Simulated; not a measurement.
# SeTb8, r2SCAN: a self-consistent calculation at fixed positions

Program: an electronic-structure code (development build), plane waves with its own PAW datasets. The cell is a known structure type with other elements put in, then strained and with its atoms displaced. It was generated, and needn't be a real material.

## Input

Lengths are in Å, energies in eV and positions fractional. Keys for the starting density, mixing and convergence are left out.

```yaml
crystal:
  lattice:
    - [9.264273, 0.025434, -0.053608]
    - [-4.610109, 8.027298, -0.182083]
    - [-0.021962, -0.098813, 3.628137]
  atoms:
    - { symbol: Se, position: [0.003037, 0.000711, 0.506673] }
    - { symbol: Tb, position: [0.608346, 0.998484, 0.512745] }
    - { symbol: Tb, position: [0.381936, 0.37377, 0.496662] }
    - { symbol: Tb, position: [0.006707, 0.601798, 0.482062] }
    - { symbol: Tb, position: [0.343093, 0.678192, 0.033203] }
    - { symbol: Tb, position: [0.671506, 0.327591, 0.006315] }
    - { symbol: Tb, position: [0.272493, 0.002801, 0.025647] }
    - { symbol: Tb, position: [0.739034, 0.734398, 0.020634] }
    - { symbol: Tb, position: [0.002407, 0.281853, 0.996217] }
kpoints:
  mp_grid: { grid: [3, 3, 5], shift: [0.5, 0.5, 0.0] }
magnetization:
  spin_polarized: false
scf:
  occupations: { method: gaussian, width: 0.0109 }
hamiltonian:
  pseudopotentials: { kind: paw }
  xc: r2scan
total_charge: -2
basis:
  ecutwfc: 500
```

## Result

- Free energy: -85065.4128 eV per cell, -9451.7125 eV per atom (its zero depends on the PAW datasets)
- Energy extrapolated to zero smearing: -85065.4117 eV per cell
- Valence electrons: 170
- k-points at the start of the run: 23
- Spin: not polarised

Electrons near each atom are the smooth valence density's integral over a sphere (radii in Å: Se 1.40, Tb 1.40). The spheres may overlap, only waves up to 11 Å⁻¹ are summed, and the values aren't ionic charges.

| Atom | Electrons |
|---|---|
| Se 1 | 15.19 |
| Tb 2 | 16.93 |
| Tb 3 | 16.89 |
| Tb 4 | 16.93 |
| Tb 5 | 16.97 |
| Tb 6 | 16.97 |
| Tb 7 | 16.90 |
| Tb 8 | 16.86 |
| Tb 9 | 16.90 |

Long-wave Fourier components of the smooth valence density, as its integral over the cell times exp(-iG·r), in electrons:

| h k l | d, Å | Re | Im |
|---|---|---|---|
| 1 0 0 | 8.042 | 1.83 | -1.14 |
| 0 1 0 | 8.031 | 2.65 | -1.69 |
| 1 -1 0 | 8.007 | -2.07 | 0.03 |
| 1 1 0 | 4.646 | 0.02 | -0.47 |
| 2 -1 0 | 4.632 | 4.38 | -1.07 |
| 1 -2 0 | 4.626 | 9.40 | -0.86 |
| 2 0 0 | 4.021 | 4.40 | 1.38 |
| 0 2 0 | 4.016 | 1.51 | 3.59 |
| 2 -2 0 | 4.004 | 9.86 | -4.30 |
| 0 0 1 | 3.624 | 13.8 | -6.95 |
| 0 1 -1 | 3.371 | -12.3 | -1.01 |
| 1 0 -1 | 3.350 | -4.94 | 1.26 |
| 1 -1 1 | 3.322 | -10.7 | 0.45 |
| 1 -1 -1 | 3.281 | -6.83 | -1.05 |

This state isn't known to be the ground state.
